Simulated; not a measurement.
# La2S2O2Ag2, a composed functional: a self-consistent calculation at fixed positions

Program: an electronic-structure code (development build), plane waves with its own PAW datasets. The cell matches entry 1509432 of the Crystallography Open Database, at 0.973 times its volume per atom.

## Input

Lengths are in Å, energies in eV and positions fractional. Keys for the starting density, mixing and convergence are left out.

```yaml
crystal:
  lattice:
    - [4.03061455, 0.0, 0.0]
    - [0.0, 4.03061455, 0.0]
    - [0.0, 0.0, 8.98191779]
  atoms:
    - { symbol: La, position: [0.25, 0.25, 0.13612] }
    - { symbol: La, position: [0.75, 0.75, 0.86388] }
    - { symbol: S, position: [0.25, 0.25, 0.69432] }
    - { symbol: S, position: [0.75, 0.75, 0.30568] }
    - { symbol: O, position: [0.75, 0.25, 0.0] }
    - { symbol: O, position: [0.25, 0.75, 0.0] }
    - { symbol: Ag, position: [0.75, 0.25, 0.5] }
    - { symbol: Ag, position: [0.25, 0.75, 0.5] }
kpoints:
  mp_grid: { grid: [5, 5, 2], shift: [0.5, 0.5, 0.0] }
magnetization:
  spin_polarized: false
scf:
  occupations: { method: methfessel_paxton, width: 0.0154 }
  lower_state_search: "off"
hamiltonian:
  pseudopotentials: { kind: paw }
  xc: { exchange: r2scan, correlation: pbesol }
basis:
  ecutwfc: 500
```

## Result

- Free energy: -30744.7881 eV per cell, -3843.0985 eV per atom (its zero depends on the PAW datasets)
- Energy extrapolated to zero smearing: -30744.7881 eV per cell
- Valence electrons: 84
- k-points at the start of the run: 12
- Spin: not polarised

Electrons near each atom are the smooth valence density's integral over a sphere (radii in Å: La 1.40, S 1.32, O 0.95, Ag 1.40). The spheres may overlap, only waves up to 11 Å⁻¹ are summed, and the values aren't ionic charges.

| Atom | Electrons |
|---|---|
| La 1 | 8.25 |
| La 2 | 8.25 |
| S 3 | 5.39 |
| S 4 | 5.39 |
| O 5 | 5.79 |
| O 6 | 5.79 |
| Ag 7 | 18.10 |
| Ag 8 | 18.10 |

Long-wave Fourier components of the smooth valence density, as its integral over the cell times exp(-iG·r), in electrons:

| h k l | d, Å | Re | Im |
|---|---|---|---|
| 0 0 1 | 8.982 | -15.5 | 0.00 |
| 0 0 2 | 4.491 | 33.8 | 0.00 |
| 0 1 1 | 3.677 | -1.39 | 0.00 |
| 0 1 -1 | 3.677 | 1.39 | 0.00 |
| 1 0 1 | 3.677 | -1.39 | 0.00 |
| 1 0 -1 | 3.677 | 1.39 | 0.00 |
| 0 1 2 | 3.000 | -11.4 | 0.00 |
| 0 1 -2 | 3.000 | 11.4 | 0.00 |
| 1 0 2 | 3.000 | -11.4 | 0.00 |
| 1 0 -2 | 3.000 | 11.4 | 0.00 |
| 0 0 3 | 2.994 | -18.3 | 0.00 |
| 1 1 0 | 2.850 | 21.2 | 0.00 |
| 1 -1 0 | 2.850 | -21.2 | 0.00 |
| 1 1 1 | 2.717 | -17.8 | 0.00 |

This state isn't known to be the ground state.
